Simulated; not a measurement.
# H4K2N2, a composed functional: a self-consistent calculation at fixed positions

Program: an electronic-structure code (development build), plane waves with its own PAW datasets. The cell matches entry 1537494 of the Crystallography Open Database, at 0.972 times its volume per atom.

## Input

Lengths are in Å, energies in eV and positions fractional. Keys for the starting density, mixing and convergence are left out.

```yaml
crystal:
  lattice:
    - [4.542359, 0.0, 0.0]
    - [0.0, 3.866849, 0.0]
    - [-0.622886, 0.0, 6.132225]
  atoms:
    - { symbol: H, position: [0.29, 0.04, 0.88] }
    - { symbol: H, position: [0.71, 0.54, 0.12] }
    - { symbol: H, position: [0.71, 0.96, 0.12] }
    - { symbol: H, position: [0.29, 0.46, 0.88] }
    - { symbol: K, position: [0.228, 0.25, 0.295] }
    - { symbol: K, position: [0.772, 0.75, 0.705] }
    - { symbol: "N", position: [0.289, 0.25, 0.778] }
    - { symbol: "N", position: [0.711, 0.75, 0.222] }
kpoints:
  mp_grid: { grid: [4, 5, 3], shift: [0.0, 0.0, 0.0] }
magnetization:
  spin_polarized: false
scf:
  occupations: { method: fermi_dirac }
  lower_state_search: "off"
hamiltonian:
  pseudopotentials: { kind: paw }
  xc: { exchange: { slater: 0.67, rpw86: 0.33 }, correlation: pbe }
basis:
  ecutwfc: 420
```

## Result

- Free energy: -3817.1739 eV per cell, -477.1467 eV per atom (its zero depends on the PAW datasets)
- Energy extrapolated to zero smearing: -3817.1739 eV per cell
- Valence electrons: 32
- k-points at the start of the run: 21
- Spin: not polarised

Electrons near each atom are the smooth valence density's integral over a sphere (radii in Å: H 0.66, K 1.40, N 1.02). The spheres may overlap, only waves up to 11 Å⁻¹ are summed, and the values aren't ionic charges.

| Atom | Electrons |
|---|---|
| H 1 | 0.95 |
| H 2 | 0.95 |
| H 3 | 0.95 |
| H 4 | 0.95 |
| K 5 | 7.84 |
| K 6 | 7.84 |
| N 7 | 5.13 |
| N 8 | 5.13 |

Long-wave Fourier components of the smooth valence density, as its integral over the cell times exp(-iG·r), in electrons:

| h k l | d, Å | Re | Im |
|---|---|---|---|
| 0 0 1 | 6.132 | -0.13 | 0.00 |
| 1 0 0 | 4.519 | -1.04 | 0.00 |
| 1 0 -1 | 3.827 | 0.60 | 0.00 |
| 1 0 1 | 3.474 | -2.99 | 0.00 |
| 0 1 1 | 3.271 | -2.34 | 0.00 |
| 0 1 -1 | 3.271 | 2.34 | 0.00 |
| 0 0 2 | 3.066 | -15.4 | 0.00 |
| 1 1 0 | 2.938 | -17.2 | 0.00 |
| 1 -1 0 | 2.938 | 17.2 | 0.00 |
| 1 1 -1 | 2.720 | 3.95 | 0.00 |
| 1 -1 -1 | 2.720 | -3.95 | 0.00 |
| 1 0 -2 | 2.666 | -8.35 | 0.00 |
| 1 1 1 | 2.584 | -1.62 | 0.00 |
| 1 -1 1 | 2.584 | 1.62 | 0.00 |

This state isn't known to be the ground state.
